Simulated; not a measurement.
# Ca4Te4, r2SCAN: a self-consistent calculation at fixed positions

Program: an electronic-structure code (development build), plane waves with its own PAW datasets. The cell is a crystal's, with a point defect. It was generated, and needn't be a real material.

## Input

Lengths are in Å, energies in eV and positions fractional. Keys for the starting density, mixing and convergence are left out.

```yaml
crystal:
  lattice:
    - [-6.102561, 0.072102, 0.051711]
    - [-0.051711, 0.153856, 6.26086]
    - [2.953323, 6.360179, 3.25843]
  atoms:
    - { symbol: Ca, position: [0.044298, 0.008013, 0.05045] }
    - { symbol: Ca, position: [0.483817, 0.489625, 0.014163] }
    - { symbol: Te, position: [0.758369, 0.775232, 0.505906] }
    - { symbol: Ca, position: [0.169432, 0.239753, 0.490567] }
    - { symbol: Te, position: [0.722714, 0.243732, 0.50612] }
    - { symbol: Te, position: [0.275616, 0.722422, 0.503334] }
    - { symbol: Ca, position: [0.972921, 0.502569, 0.986274] }
    - { symbol: Te, position: [0.522751, 0.010599, 0.054856] }
kpoints:
  mp_grid: { grid: [3, 4, 3], shift: [0.5, 0.0, 0.0] }
magnetization:
  spin_polarized: false
scf:
  occupations: { method: fermi_dirac }
  lower_state_search: "off"
hamiltonian:
  pseudopotentials: { kind: paw }
  xc: r2scan
basis:
  ecutwfc: 500
```

## Result

- Free energy: -35269.0690 eV per cell, -4408.6336 eV per atom (its zero depends on the PAW datasets)
- Energy extrapolated to zero smearing: -35268.9870 eV per cell
- Valence electrons: 104
- k-points at the start of the run: 19
- Spin: not polarised

Electrons near each atom are the smooth valence density's integral over a sphere (radii in Å: Ca 1.40, Te 1.40). The spheres may overlap, only waves up to 11 Å⁻¹ are summed, and the values aren't ionic charges.

| Atom | Electrons |
|---|---|
| Ca 1 | 8.55 |
| Ca 2 | 8.52 |
| Te 3 | 14.14 |
| Ca 4 | 8.47 |
| Te 5 | 14.19 |
| Te 6 | 14.21 |
| Ca 7 | 8.56 |
| Te 8 | 14.26 |

Long-wave Fourier components of the smooth valence density, as its integral over the cell times exp(-iG·r), in electrons:

| h k l | d, Å | Re | Im |
|---|---|---|---|
| 0 0 1 | 6.312 | -12.3 | -6.56 |
| 0 1 1 | 5.716 | 2.33 | -13.8 |
| 1 0 0 | 5.542 | -5.58 | 6.51 |
| 0 1 0 | 5.499 | 6.27 | 3.29 |
| 1 0 -1 | 5.445 | -4.11 | -9.18 |
| 1 1 0 | 4.402 | 1.03 | 1.72 |
| 1 -1 -1 | 4.333 | 0.32 | -8.52 |
| 1 1 1 | 3.700 | -10.2 | 0.12 |
| 1 -1 -2 | 3.602 | -7.56 | 2.45 |
| 0 1 2 | 3.573 | 2.15 | -7.60 |
| 1 -1 0 | 3.543 | -8.90 | 4.18 |
| 1 1 -1 | 3.528 | -9.56 | -1.89 |
| 1 0 1 | 3.501 | -5.60 | -2.43 |
| 1 0 -2 | 3.428 | -4.78 | -0.57 |

This state isn't known to be the ground state.
